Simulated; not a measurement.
# Pd2Ga4Tm2, a composed functional: a self-consistent calculation at fixed positions

Program: an electronic-structure code (development build), plane waves with its own PAW datasets. The cell is strained, with displaced atoms. It was generated, and needn't be a real material.

## Input

Lengths are in Å, energies in eV and positions fractional. Keys for the starting density, mixing and convergence are left out.

```yaml
crystal:
  lattice:
    - [4.406404, -0.018621, 0.028351]
    - [2.22454, -5.01637, -0.000597]
    - [-0.042807, -0.019464, -6.625749]
  atoms:
    - { symbol: Pd, position: [0.807791, 0.378306, 0.751036] }
    - { symbol: Pd, position: [0.192064, 0.57629, 0.226203] }
    - { symbol: Ga, position: [0.386379, 0.258717, 0.916841] }
    - { symbol: Ga, position: [0.648459, 0.692106, 0.457806] }
    - { symbol: Ga, position: [0.614494, 0.760026, 0.069396] }
    - { symbol: Ga, position: [0.368311, 0.276697, 0.573978] }
    - { symbol: Tm, position: [0.066344, 0.816661, 0.729139] }
    - { symbol: Tm, position: [0.922413, 0.181288, 0.22283] }
kpoints:
  mp_grid: { grid: [5, 4, 3], shift: [0.5, 0.5, 0.5] }
magnetization:
  spin_polarized: false
scf:
  occupations: { method: fermi_dirac }
  lower_state_search: "off"
hamiltonian:
  pseudopotentials: { kind: paw }
  xc: { exchange: { rpbe: 0.48, rpw86: 0.52 }, correlation: pbe }
basis:
  ecutwfc: 420
```

## Result

- Free energy: -55115.4251 eV per cell, -6889.4281 eV per atom (its zero depends on the PAW datasets)
- Energy extrapolated to zero smearing: -55115.0261 eV per cell
- Valence electrons: 134
- k-points at the start of the run: 30
- Spin: not polarised

Electrons near each atom are the smooth valence density's integral over a sphere (radii in Å: Pd 1.40, Ga 1.40, Tm 1.40). The spheres may overlap, only waves up to 11 Å⁻¹ are summed, and the values aren't ionic charges.

| Atom | Electrons |
|---|---|
| Pd 1 | 17.63 |
| Pd 2 | 17.44 |
| Ga 3 | 12.41 |
| Ga 4 | 12.21 |
| Ga 5 | 12.17 |
| Ga 6 | 12.32 |
| Tm 7 | 20.96 |
| Tm 8 | 20.93 |

Long-wave Fourier components of the smooth valence density, as its integral over the cell times exp(-iG·r), in electrons:

| h k l | d, Å | Re | Im |
|---|---|---|---|
| 0 0 1 | 6.625 | 2.36 | 3.44 |
| 0 1 0 | 5.007 | -14.2 | -4.01 |
| 1 1 0 | 4.046 | 9.23 | 2.53 |
| 1 0 0 | 4.020 | 13.6 | 1.89 |
| 0 1 1 | 4.006 | 3.77 | -2.24 |
| 0 1 -1 | 3.983 | 3.53 | -5.56 |
| 1 1 -1 | 3.467 | 9.25 | -1.33 |
| 1 0 -1 | 3.459 | -2.13 | 1.05 |
| 1 1 1 | 3.438 | -9.36 | 1.42 |
| 1 0 1 | 3.416 | 1.62 | -1.69 |
| 0 0 2 | 3.313 | -31.3 | -15.4 |
| 0 1 2 | 2.770 | 5.64 | 3.30 |
| 0 1 -2 | 2.755 | -1.91 | 7.58 |
| 1 2 0 | 2.672 | 5.06 | -4.22 |

This state isn't known to be the ground state.
